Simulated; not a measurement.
# Ni2PrGe2, PBE +U: a self-consistent calculation at fixed positions

Program: an electronic-structure code (development build), plane waves with its own PAW datasets. The cell is a known structure type with other elements put in, at an estimated volume. It was generated, and needn't be a real material.

## Input

Lengths are in Å, energies in eV and positions fractional. Keys for the starting density, mixing and convergence are left out.

```yaml
crystal:
  lattice:
    - [0.0, 4.03384241, 0.0]
    - [4.03384241, 0.0, 0.0]
    - [2.01692121, 2.01692121, -5.24250306]
  atoms:
    - { symbol: Ni, position: [0.75, 0.25, 0.5] }
    - { symbol: Ni, position: [0.25, 0.75, 0.5] }
    - { symbol: Pr, position: [0.0, 0.0, 0.0] }
    - { symbol: Ge, position: [0.378, 0.378, 0.244] }
    - { symbol: Ge, position: [0.622, 0.622, 0.756] }
kpoints:
  mp_grid: { grid: [5, 5, 4], shift: [0.0, 0.0, 0.0] }
magnetization:
  spin_polarized: true
scf:
  occupations: { method: fermi_dirac }
hamiltonian:
  pseudopotentials: { kind: paw }
  xc: pbe
  hubbard:
    projectors: all-electron-ortho-atomic
    sites:
      - { species: Ni, l: d, u_eff: 2.2 }
      - { species: Pr, l: f, u_eff: 2.75 }
basis:
  ecutwfc: 420
```

## Result

- Free energy: -27204.5731 eV per cell, -5440.9146 eV per atom (its zero depends on the PAW datasets)
- Energy extrapolated to zero smearing: -27204.5110 eV per cell
- Valence electrons: 77
- k-points at the start of the run: 33
- Spin: collinear
- Total spin moment of the cell: about 2.8 μB

Electrons near each atom are the smooth valence density's integral over a sphere (radii in Å: Ni 1.38, Pr 1.40, Ge 1.40). The spheres may overlap, only waves up to 11 Å⁻¹ are summed, and the values aren't ionic charges. The spin moments are the program's own, from other spheres that don't overlap.

| Atom | Electrons | Spin moment, μB |
|---|---|---|
| Ni 1 | 17.74 | 0.29 |
| Ni 2 | 17.74 | 0.29 |
| Pr 3 | 10.42 | 2.04 |
| Ge 4 | 13.23 | 0.01 |
| Ge 5 | 13.23 | 0.01 |

Long-wave Fourier components of the smooth valence density, as its integral over the cell times exp(-iG·r), in electrons:

| h k l | d, Å | Re | Im |
|---|---|---|---|
| 0 0 1 | 5.242 | -22.2 | 0.00 |
| 0 1 0 | 3.765 | -8.30 | 0.00 |
| 0 1 1 | 3.765 | -8.30 | 0.00 |
| 1 0 0 | 3.765 | -8.30 | 0.00 |
| 1 0 1 | 3.765 | -8.30 | 0.00 |
| 1 -1 0 | 2.852 | -2.76 | 0.00 |
| 1 1 1 | 2.852 | -2.75 | 0.00 |
| 0 1 -1 | 2.642 | 16.4 | 0.00 |
| 1 0 -1 | 2.642 | 16.4 | 0.00 |
| 0 1 2 | 2.642 | 16.4 | 0.00 |
| 1 0 2 | 2.642 | 16.4 | 0.00 |
| 0 0 2 | 2.621 | 12.0 | 0.00 |
| 1 1 0 | 2.506 | 29.5 | 0.00 |
| 1 -1 1 | 2.506 | 29.5 | 0.00 |

This state isn't known to be the ground state. An open f shell has many self-consistent states, and a run often ends in a higher one.
